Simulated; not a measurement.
# Ir5RhP6Ca3, RPBE: a self-consistent calculation at fixed positions

Program: an electronic-structure code (development build), plane waves with its own PAW datasets. The cell is a crystal's, with a point defect. It was generated, and needn't be a real material.

## Input

Lengths are in Å, energies in eV and positions fractional. Keys for the starting density, mixing and convergence are left out.

```yaml
crystal:
  lattice:
    - [6.692917, 0.051582, 0.052876]
    - [-3.301787, 5.71846, -0.062208]
    - [0.056244, -0.043934, 7.10336]
  atoms:
    - { symbol: Ir, position: [0.12704, 0.963777, 0.15706] }
    - { symbol: Ir, position: [0.994563, 0.127909, 0.851014] }
    - { symbol: Rh, position: [0.873111, 0.874116, 0.493664] }
    - { symbol: Ir, position: [0.514575, 0.023679, 0.6499] }
    - { symbol: Ir, position: [0.98652, 0.514349, 0.336297] }
    - { symbol: Ir, position: [0.500346, 0.467111, 0.007789] }
    - { symbol: P, position: [0.227681, 0.899207, 0.446378] }
    - { symbol: P, position: [0.127536, 0.35679, 0.145187] }
    - { symbol: P, position: [0.656174, 0.768925, 0.807896] }
    - { symbol: P, position: [0.86677, 0.223663, 0.524456] }
    - { symbol: P, position: [0.34957, 0.105292, 0.865265] }
    - { symbol: P, position: [0.79227, 0.681179, 0.205882] }
    - { symbol: Ca, position: [0.604213, 0.967617, 0.15275] }
    - { symbol: Ca, position: [0.015292, 0.621126, 0.828154] }
    - { symbol: Ca, position: [0.413247, 0.427864, 0.50816] }
kpoints:
  mp_grid: { grid: [3, 3, 3], shift: [0.0, 0.0, 0.0] }
magnetization:
  spin_polarized: false
scf:
  occupations: { method: cold, width: 0.0945 }
  lower_state_search: "off"
hamiltonian:
  pseudopotentials: { kind: paw }
  xc: rpbe
basis:
  ecutwfc: 420
```

## Result

- Free energy: -76182.6481 eV per cell, -5078.8432 eV per atom (its zero depends on the PAW datasets)
- Energy extrapolated to zero smearing: -76182.6491 eV per cell
- Valence electrons: 162
- k-points at the start of the run: 14
- Spin: not polarised

Electrons near each atom are the smooth valence density's integral over a sphere (radii in Å: Ir 1.40, Rh 1.40, P 1.39, Ca 1.40). The spheres may overlap, only waves up to 11 Å⁻¹ are summed, and the values aren't ionic charges.

| Atom | Electrons |
|---|---|
| Ir 1 | 16.40 |
| Ir 2 | 16.05 |
| Rh 3 | 16.57 |
| Ir 4 | 16.51 |
| Ir 5 | 16.54 |
| Ir 6 | 16.32 |
| P 7 | 5.34 |
| P 8 | 5.06 |
| P 9 | 4.99 |
| P 10 | 5.32 |
| P 11 | 5.49 |
| P 12 | 5.72 |
| Ca 13 | 8.49 |
| Ca 14 | 8.45 |
| Ca 15 | 8.41 |

Long-wave Fourier components of the smooth valence density, as its integral over the cell times exp(-iG·r), in electrons:

| h k l | d, Å | Re | Im |
|---|---|---|---|
| 0 0 1 | 7.102 | 0.72 | -2.55 |
| 1 0 0 | 5.822 | 17.7 | 3.42 |
| 0 1 0 | 5.743 | 18.3 | 3.64 |
| 1 -1 0 | 5.743 | 16.1 | -6.45 |
| 1 0 1 | 4.519 | -9.47 | -23.9 |
| 1 -1 1 | 4.510 | 4.66 | -1.21 |
| 0 1 -1 | 4.494 | -15.8 | -21.1 |
| 1 0 -1 | 4.486 | -1.13 | 2.66 |
| 0 1 1 | 4.439 | 4.94 | 3.16 |
| 1 -1 -1 | 4.423 | 25.6 | -0.83 |
| 0 0 2 | 3.551 | 6.79 | -0.73 |
| 1 1 0 | 3.346 | -4.95 | 10.4 |
| 2 -1 0 | 3.346 | -12.1 | -2.32 |
| 1 -2 0 | 3.301 | -11.5 | 3.53 |

This state isn't known to be the ground state.
